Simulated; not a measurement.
# Sr2Cu3Cl2O4, PBE: a self-consistent calculation at fixed positions

Program: an electronic-structure code (development build), plane waves with its own PAW datasets. The cell is a slab in vacuum. It was generated, and needn't be a real material.

## Input

Lengths are in Å, energies in eV and positions fractional. Keys for the starting density, mixing and convergence are left out.

```yaml
crystal:
  lattice:
    - [5.562912, 0.0, 0.0]
    - [2.824385, 6.992494, 0.0]
    - [0.0, 0.0, 21.50685376]
  atoms:
    - { symbol: Sr, position: [0.340806, 0.297432, 0.39522285], spin: 0.0 }
    - { symbol: Sr, position: [0.592309, 0.839903, 0.44995056], spin: 0.0 }
    - { symbol: Cu, position: [0.438243, 0.19776, 0.54805905], spin: 1.0 }
    - { symbol: Cu, position: [0.942257, 0.067799, 0.41392614], spin: 1.0 }
    - { symbol: Cu, position: [0.904796, 0.204472, 0.54526319], spin: 1.0 }
    - { symbol: Cl, position: [0.596511, 0.800631, 0.59857047], spin: 0.0 }
    - { symbol: Cl, position: [0.144838, 0.645404, 0.47923581], spin: 0.0 }
    - { symbol: O, position: [0.60014, 0.279566, 0.60477715], spin: 0.0 }
    - { symbol: O, position: [0.684918, 0.127013, 0.49052723], spin: 0.0 }
    - { symbol: O, position: [0.145529, 0.140749, 0.48485152], spin: 0.0 }
    - { symbol: O, position: [0.102823, 0.297665, 0.60009739], spin: 0.0 }
kpoints:
  mp_grid: { grid: [4, 3, 1], shift: [0.5, 0.0, 0.0] }
magnetization:
  spin_polarized: true
scf:
  occupations: { method: fermi_dirac, width: 0.0393 }
hamiltonian:
  pseudopotentials: { kind: paw }
  xc: pbe
efield:
  axis: 3
  dipole_correction: true
basis:
  ecutwfc: 420
```

## Result

- Free energy: -31388.0657 eV per cell, -2853.4605 eV per atom (its zero depends on the PAW datasets)
- Energy extrapolated to zero smearing: -31388.0494 eV per cell
- Valence electrons: 115
- k-points at the start of the run: 6
- Spin: collinear
- Total spin moment of the cell: about 1.2 μB

Electrons near each atom are the smooth valence density's integral over a sphere (radii in Å: Sr 1.40, Cu 1.40, Cl 1.28, O 0.95). The spheres may overlap, only waves up to 11 Å⁻¹ are summed, and the values aren't ionic charges. The spin moments are the program's own, from other spheres that don't overlap.

| Atom | Electrons | Spin moment, μB |
|---|---|---|
| Sr 1 | 7.97 | 0.00 |
| Sr 2 | 7.98 | 0.00 |
| Cu 3 | 19.36 | 0.13 |
| Cu 4 | 18.33 | -0.01 |
| Cu 5 | 19.20 | 0.06 |
| Cl 6 | 6.02 | 0.30 |
| Cl 7 | 6.16 | 0.00 |
| O 8 | 5.42 | 0.31 |
| O 9 | 5.69 | -0.02 |
| O 10 | 5.61 | -0.02 |
| O 11 | 5.34 | 0.41 |

Long-wave Fourier components of the smooth valence density, as the integral over the cell of the density times exp(-iG·r), in electrons:

| h k l | d, Å | Re | Im |
|---|---|---|---|
| 0 0 1 | 21.507 | -103 | 1.80 |
| 0 0 2 | 10.753 | 72.6 | -4.12 |
| 0 0 3 | 7.169 | -34.6 | 6.89 |
| 0 1 0 | 6.992 | 32.4 | -51.0 |
| 0 1 1 | 6.650 | -23.4 | 39.8 |
| 0 1 -1 | 6.650 | -36.2 | 52.0 |
| 0 1 2 | 5.862 | 9.20 | -22.6 |
| 0 1 -2 | 5.862 | 36.0 | -42.4 |
| 0 0 4 | 5.377 | 1.23 | -9.69 |
| 1 1 0 | 5.180 | 5.45 | 5.92 |
| 1 0 0 | 5.158 | 4.72 | 6.53 |
| 1 1 1 | 5.036 | -1.99 | -12.1 |
| 1 1 -1 | 5.036 | -8.15 | 1.43 |
| 1 0 1 | 5.016 | -7.04 | -14.3 |

This state isn't known to be the ground state.
